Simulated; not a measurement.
# Ho2Re2O6, PBE: a self-consistent calculation at fixed positions

Program: an electronic-structure code (development build), plane waves with its own PAW datasets. The cell is a known structure type with other elements put in, at an estimated volume. It was generated, and needn't be a real material.

## Input

Lengths are in Å, energies in eV and positions fractional. Keys for the starting density, mixing and convergence are left out.

```yaml
crystal:
  lattice:
    - [3.19174831, 0.0, 0.0]
    - [1.59587416, -5.00530141, 0.0]
    - [0.0, 0.0, -7.4066697]
  atoms:
    - { symbol: Ho, position: [0.7502, 0.4996, 0.75] }
    - { symbol: Ho, position: [0.2498, 0.5004, 0.25] }
    - { symbol: Re, position: [0.0, 0.0, 0.0] }
    - { symbol: Re, position: [0.0, 0.0, 0.5] }
    - { symbol: O, position: [0.0756, 0.8488, 0.75] }
    - { symbol: O, position: [0.9244, 0.1512, 0.25] }
    - { symbol: O, position: [0.3724, 0.2552, 0.5505] }
    - { symbol: O, position: [0.6276, 0.7448, 0.0505] }
    - { symbol: O, position: [0.6276, 0.7448, 0.4495] }
    - { symbol: O, position: [0.3724, 0.2552, 0.9495] }
kpoints:
  mp_grid: { grid: [6, 4, 3], shift: [0.5, 0.0, 0.0] }
magnetization:
  spin_polarized: true
scf:
  occupations: { method: cold, width: 0.1442 }
hamiltonian:
  pseudopotentials: { kind: paw }
  xc: pbe
basis:
  ecutwfc: 420
```

## Result

- Free energy: -47784.6439 eV per cell, -4778.4644 eV per atom (its zero depends on the PAW datasets)
- Energy extrapolated to zero smearing: -47784.6500 eV per cell
- Valence electrons: 108
- k-points at the start of the run: 36 (the crystal's symmetry wasn't imposed)
- Spin: collinear
- Total spin moment of the cell: about 0.0 μB

Electrons near each atom are the smooth valence density's integral over a sphere (radii in Å: Ho 1.40, Re 1.40, O 0.95). The spheres may overlap, only waves up to 11 Å⁻¹ are summed, and the values aren't ionic charges. The spin moments are the program's own, from other spheres that don't overlap.

| Atom | Electrons | Spin moment, μB |
|---|---|---|
| Ho 1 | 18.95 | -3.56 |
| Ho 2 | 18.95 | 3.56 |
| Re 3 | 14.06 | -0.85 |
| Re 4 | 14.06 | 0.85 |
| O 5 | 5.80 | 0.00 |
| O 6 | 5.80 | 0.00 |
| O 7 | 5.73 | 0.06 |
| O 8 | 5.73 | -0.06 |
| O 9 | 5.73 | 0.07 |
| O 10 | 5.73 | -0.07 |

Long-wave Fourier components of the smooth valence density, as its integral over the cell times exp(-iG·r), in electrons:

| h k l | d, Å | Re | Im |
|---|---|---|---|
| 0 1 0 | 5.005 | -5.67 | 0.00 |
| 0 1 1 | 4.147 | -1.79 | 0.00 |
| 0 1 -1 | 4.147 | 1.79 | 0.00 |
| 0 0 2 | 3.703 | -5.04 | 0.02 |
| 1 1 0 | 3.041 | 12.1 | 0.00 |
| 1 0 0 | 3.041 | 12.1 | 0.00 |
| 0 1 2 | 2.977 | 37.4 | -0.01 |
| 0 1 -2 | 2.977 | 37.4 | 0.01 |
| 1 1 1 | 2.813 | 18.1 | -0.02 |
| 1 1 -1 | 2.813 | -18.1 | 0.01 |
| 1 0 1 | 2.813 | -18.1 | 0.02 |
| 1 0 -1 | 2.813 | 18.1 | -0.01 |
| 0 2 0 | 2.503 | 18.5 | 0.00 |
| 0 2 1 | 2.371 | -7.34 | 0.00 |

This state isn't known to be the ground state. An open f shell has many self-consistent states, and a run often ends in a higher one.
